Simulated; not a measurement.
# Tb2Cl2O4H4, PBE: a self-consistent calculation at fixed positions

Program: an electronic-structure code (development build), plane waves with its own PAW datasets. The cell is a slab in vacuum. It was generated, and needn't be a real material.

## Input

Lengths are in Å, energies in eV and positions fractional. Keys for the starting density, mixing and convergence are left out.

```yaml
crystal:
  lattice:
    - [6.719076, 0.0, 0.0]
    - [-2.222542, 5.792698, 0.0]
    - [0.0, 0.0, 11.345041]
  atoms:
    - { symbol: Tb, position: [0.101675, 0.294812, 0.251901] }
    - { symbol: Tb, position: [0.893729, 0.707642, 0.083637] }
    - { symbol: Cl, position: [0.439782, 0.239202, 0.083666] }
    - { symbol: Cl, position: [0.572258, 0.75572, 0.256871] }
    - { symbol: O, position: [0.915317, 0.091559, 0.090318] }
    - { symbol: O, position: [0.077085, 0.893358, 0.247445] }
    - { symbol: H, position: [0.763678, 0.107763, 0.081209] }
    - { symbol: H, position: [0.24045, 0.88037, 0.247095] }
    - { symbol: O, position: [0.147719, 0.574193, 0.08184] }
    - { symbol: O, position: [0.825382, 0.435561, 0.239815] }
    - { symbol: H, position: [0.315192, 0.694404, 0.088152] }
    - { symbol: H, position: [0.692197, 0.308693, 0.247539] }
kpoints:
  mp_grid: { grid: [3, 3, 1], shift: [0.5, 0.5, 0.0] }
magnetization:
  spin_polarized: false
scf:
  occupations: { method: fermi_dirac }
  lower_state_search: "off"
hamiltonian:
  pseudopotentials: { kind: paw }
  xc: pbe
basis:
  ecutwfc: 420
```

## Result

- Free energy: -24377.6246 eV per cell, -2031.4687 eV per atom (its zero depends on the PAW datasets)
- Energy extrapolated to zero smearing: -24376.7937 eV per cell
- Valence electrons: 80
- k-points at the start of the run: 5
- Spin: not polarised

Electrons near each atom are the smooth valence density's integral over a sphere (radii in Å: Tb 1.40, Cl 1.28, O 0.95, H 0.66). The spheres may overlap, only waves up to 11 Å⁻¹ are summed, and the values aren't ionic charges.

| Atom | Electrons |
|---|---|
| Tb 1 | 16.70 |
| Tb 2 | 16.83 |
| Cl 3 | 6.16 |
| Cl 4 | 6.15 |
| O 5 | 5.72 |
| O 6 | 5.66 |
| H 7 | 0.83 |
| H 8 | 0.73 |
| O 9 | 5.70 |
| O 10 | 5.81 |
| H 11 | 0.75 |
| H 12 | 1.07 |

Long-wave Fourier components of the smooth valence density, as its integral over the cell times exp(-iG·r), in electrons:

| h k l | d, Å | Re | Im |
|---|---|---|---|
| 0 0 1 | 11.345 | 33.3 | -58.1 |
| 1 0 0 | 6.273 | 30.3 | 1.56 |
| 0 1 0 | 5.793 | -8.43 | 0.89 |
| 0 0 2 | 5.673 | -17.8 | -30.5 |
| 1 0 1 | 5.490 | 12.0 | -17.3 |
| 1 0 -1 | 5.490 | 14.4 | 27.4 |
| 1 -1 0 | 5.308 | 8.97 | -1.16 |
| 0 1 1 | 5.159 | -6.94 | 13.4 |
| 0 1 -1 | 5.159 | -0.03 | 1.00 |
| 1 -1 1 | 4.808 | 7.28 | -16.4 |
| 1 -1 -1 | 4.808 | -1.07 | -3.01 |
| 1 0 2 | 4.207 | -1.79 | -6.54 |
| 1 0 -2 | 4.207 | -12.5 | 19.4 |
| 0 1 2 | 4.053 | 8.80 | 14.8 |

This state isn't known to be the ground state.
